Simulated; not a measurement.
# NiSbMn, ωPBEh: a self-consistent calculation at fixed positions

Program: an electronic-structure code (development build), plane waves with its own PAW datasets. The cell is strained, with displaced atoms. It was generated, and needn't be a real material.

## Input

Lengths are in Å, energies in eV and positions fractional. Keys for the starting density, mixing and convergence are left out.

```yaml
crystal:
  lattice:
    - [0.022079, 2.995475, 2.942444]
    - [3.012527, 0.007328, 2.957196]
    - [3.01606, 3.01376, 0.003794]
  atoms:
    - { symbol: Ni, position: [0.247869, 0.240347, 0.250142], spin: 2.0 }
    - { symbol: Sb, position: [0.524568, 0.481454, 0.502234], spin: 0.0 }
    - { symbol: Mn, position: [0.027401, 0.019451, 0.981134], spin: -4.5 }
kpoints:
  mp_grid: { grid: [3, 3, 3], shift: [0, 0, 0] }
magnetization:
  spin_polarized: true
scf:
  occupations: { method: fermi_dirac }
hamiltonian:
  pseudopotentials: { kind: paw }
  xc: wpbeh
basis:
  ecutwfc: 420
```

## Result

The hybrid ran on the mesh above. Its free energy and density were then corrected to a 5×5×5 mesh, by adding the change that a PBE run showed between the two meshes.

- Free energy: -16223.5750 eV per cell, -5407.8583 eV per atom (its zero depends on the PAW datasets)
- Valence electrons: 48
- k-points at the start of the run: 14
- Spin: collinear
- Total spin moment of the cell: about -4.5 μB

Electrons near each atom are the smooth valence density's integral over a sphere (radii in Å: Ni 1.38, Sb 1.40, Mn 1.40). The spheres may overlap, only waves up to 11 Å⁻¹ are summed, and the values aren't ionic charges. The spin moments are the program's own, from other spheres that don't overlap.

| Atom | Electrons | Spin moment, μB |
|---|---|---|
| Ni 1 | 18.06 | -0.27 |
| Sb 2 | 13.30 | 0.04 |
| Mn 3 | 14.11 | -4.14 |

Long-wave Fourier components of the smooth valence density, as its integral over the cell times exp(-iG·r), in electrons:

| h k l | d, Å | Re | Im |
|---|---|---|---|
| 1 1 1 | 3.458 | 0.02 | 13.1 |
| 0 0 1 | 3.452 | 1.17 | -13.1 |
| 0 1 0 | 3.447 | 2.15 | -17.1 |
| 1 0 0 | 3.424 | 1.46 | -14.9 |
| 0 1 1 | 3.003 | 5.46 | 0.04 |
| 1 0 1 | 3.001 | 5.34 | -2.21 |
| 1 1 0 | 2.948 | 4.94 | -4.32 |
| 1 1 2 | 2.132 | 25.3 | -0.07 |
| 1 -1 0 | 2.114 | 24.9 | -2.58 |
| 1 2 1 | 2.110 | 24.6 | -0.47 |
| 0 1 -1 | 2.107 | 24.8 | -0.41 |
| 2 1 1 | 2.099 | 24.3 | -3.01 |
| 1 0 -1 | 2.097 | 24.5 | -2.97 |
| 1 2 2 | 1.815 | 2.80 | -11.0 |

This state isn't known to be the ground state.
